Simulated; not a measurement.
# K2P2Mn2, a composed functional: a self-consistent calculation at fixed positions

Program: an electronic-structure code (development build), plane waves with its own PAW datasets. The cell is strained, with displaced atoms. It was generated, and needn't be a real material.

## Input

Lengths are in Å, energies in eV and positions fractional. Keys for the starting density, mixing and convergence are left out.

```yaml
crystal:
  lattice:
    - [4.144786, 0.036236, 0.032543]
    - [0.036236, 4.275254, -0.038336]
    - [0.058532, -0.068951, 7.58312]
  atoms:
    - { symbol: K, position: [0.926878, 0.586677, 0.658103] }
    - { symbol: K, position: [0.47306, 0.046953, 0.374309] }
    - { symbol: P, position: [0.027059, 0.561983, 0.190784] }
    - { symbol: P, position: [0.426992, 0.042668, 0.877722] }
    - { symbol: Mn, position: [0.950624, 0.015885, 0.995679] }
    - { symbol: Mn, position: [0.477612, 0.49547, 0.004437] }
kpoints:
  mp_grid: { grid: [3, 3, 1], shift: [0, 0, 0] }
magnetization:
  spin_polarized: false
scf:
  occupations: { method: cold, width: 0.0363 }
hamiltonian:
  pseudopotentials: { kind: paw }
  xc: { preset: r2scan0, exx: 0.184 }
basis:
  ecutwfc: 500
```

## Result

The hybrid ran on the mesh above. Its free energy and density were then corrected to a 4×4×3 mesh, by adding the change that an r2SCAN run showed between the two meshes.

- Free energy: -12405.0865 eV per cell, -2067.5144 eV per atom (its zero depends on the PAW datasets)
- Valence electrons: 58
- k-points at the start of the run: 5
- Spin: not polarised

Electrons near each atom are the smooth valence density's integral over a sphere (radii in Å: K 1.40, P 1.39, Mn 1.40). The spheres may overlap, only waves up to 11 Å⁻¹ are summed, and the values aren't ionic charges.

| Atom | Electrons |
|---|---|
| K 1 | 7.88 |
| K 2 | 7.87 |
| P 3 | 4.50 |
| P 4 | 4.99 |
| Mn 5 | 14.63 |
| Mn 6 | 14.61 |

Long-wave Fourier components of the smooth valence density, as its integral over the cell times exp(-iG·r), in electrons:

| h k l | d, Å | Re | Im |
|---|---|---|---|
| 0 0 1 | 7.582 | 23.0 | -0.12 |
| 0 1 0 | 4.274 | 0.67 | 0.24 |
| 1 0 0 | 4.144 | -0.72 | 1.90 |
| 0 0 2 | 3.791 | 18.8 | 1.50 |
| 0 1 -1 | 3.753 | 2.03 | 1.40 |
| 0 1 1 | 3.695 | -2.61 | -5.69 |
| 1 0 1 | 3.661 | -2.65 | 5.35 |
| 1 0 -1 | 3.612 | 2.64 | -4.86 |
| 1 1 0 | 3.002 | 7.10 | 5.64 |
| 1 -1 0 | 2.950 | 9.53 | -2.74 |
| 0 1 -2 | 2.862 | -1.85 | -14.7 |
| 1 0 2 | 2.819 | -0.17 | -8.87 |
| 0 1 2 | 2.811 | 7.07 | 8.95 |
| 1 1 -1 | 2.792 | 22.9 | 3.68 |

This state isn't known to be the ground state.
